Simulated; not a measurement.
# PbS, HSE06 with spin-orbit coupling: a self-consistent calculation at fixed positions

Program: an electronic-structure code (development build), plane waves with its own PAW datasets. The cell matches entry 9013403 of the Crystallography Open Database, at 0.998 times its volume per atom.

## Input

Lengths are in Å, energies in eV and positions fractional. Keys for the starting density, mixing and convergence are left out.

```yaml
crystal:
  lattice:
    - [0.0, 2.963442, 2.963442]
    - [2.963442, 0.0, 2.963442]
    - [2.963442, 2.963442, 0.0]
  atoms:
    - { symbol: Pb, position: [0.0, 0.0, 0.0] }
    - { symbol: S, position: [0.5, 0.5, 0.5] }
kpoints:
  mp_grid: { grid: [3, 3, 3], shift: [0, 0, 0] }
magnetization:
  noncollinear: true
  spin_orbit: true
scf:
  occupations: { method: fermi_dirac }
hamiltonian:
  pseudopotentials: { kind: paw_fr }
  xc: hse06
basis:
  ecutwfc: 420
```

## Result

The hybrid ran on the mesh above. Its free energy and density were then corrected to a 5×5×5 mesh, by adding the change that a PBE run showed between the two meshes.

- Free energy: -12824.1233 eV per cell, -6412.0617 eV per atom (its zero depends on the PAW datasets)
- Valence electrons: 20
- k-points at the start of the run: 4
- Spin: spinor wavefunctions, with every site's spin moment under 0.01 μB

Electrons near each atom are the smooth valence density's integral over a sphere (radii in Å: Pb 1.40, S 1.32). The spheres may overlap, only waves up to 11 Å⁻¹ are summed, and the values aren't ionic charges.

| Atom | Electrons |
|---|---|
| Pb 1 | 11.86 |
| S 2 | 5.25 |

Long-wave Fourier components of the smooth valence density, as its integral over the cell times exp(-iG·r), in electrons:

| h k l | d, Å | Re | Im |
|---|---|---|---|
| 0 0 1 | 3.422 | 5.18 | 0.00 |
| 0 1 0 | 3.422 | 5.18 | 0.00 |
| 1 0 0 | 3.422 | 5.18 | 0.00 |
| 1 1 1 | 3.422 | 5.18 | 0.00 |
| 0 1 1 | 2.963 | 9.97 | 0.00 |
| 1 0 1 | 2.963 | 9.97 | 0.00 |
| 1 1 0 | 2.963 | 9.97 | 0.00 |
| 0 1 -1 | 2.095 | 5.60 | 0.00 |
| 1 0 -1 | 2.095 | 5.60 | 0.00 |
| 1 1 2 | 2.095 | 5.60 | 0.00 |
| 1 2 1 | 2.095 | 5.60 | 0.00 |
| 1 -1 0 | 2.095 | 5.60 | 0.00 |
| 2 1 1 | 2.095 | 5.60 | 0.00 |
| 0 1 2 | 1.787 | 3.12 | 0.00 |

This state isn't known to be the ground state.
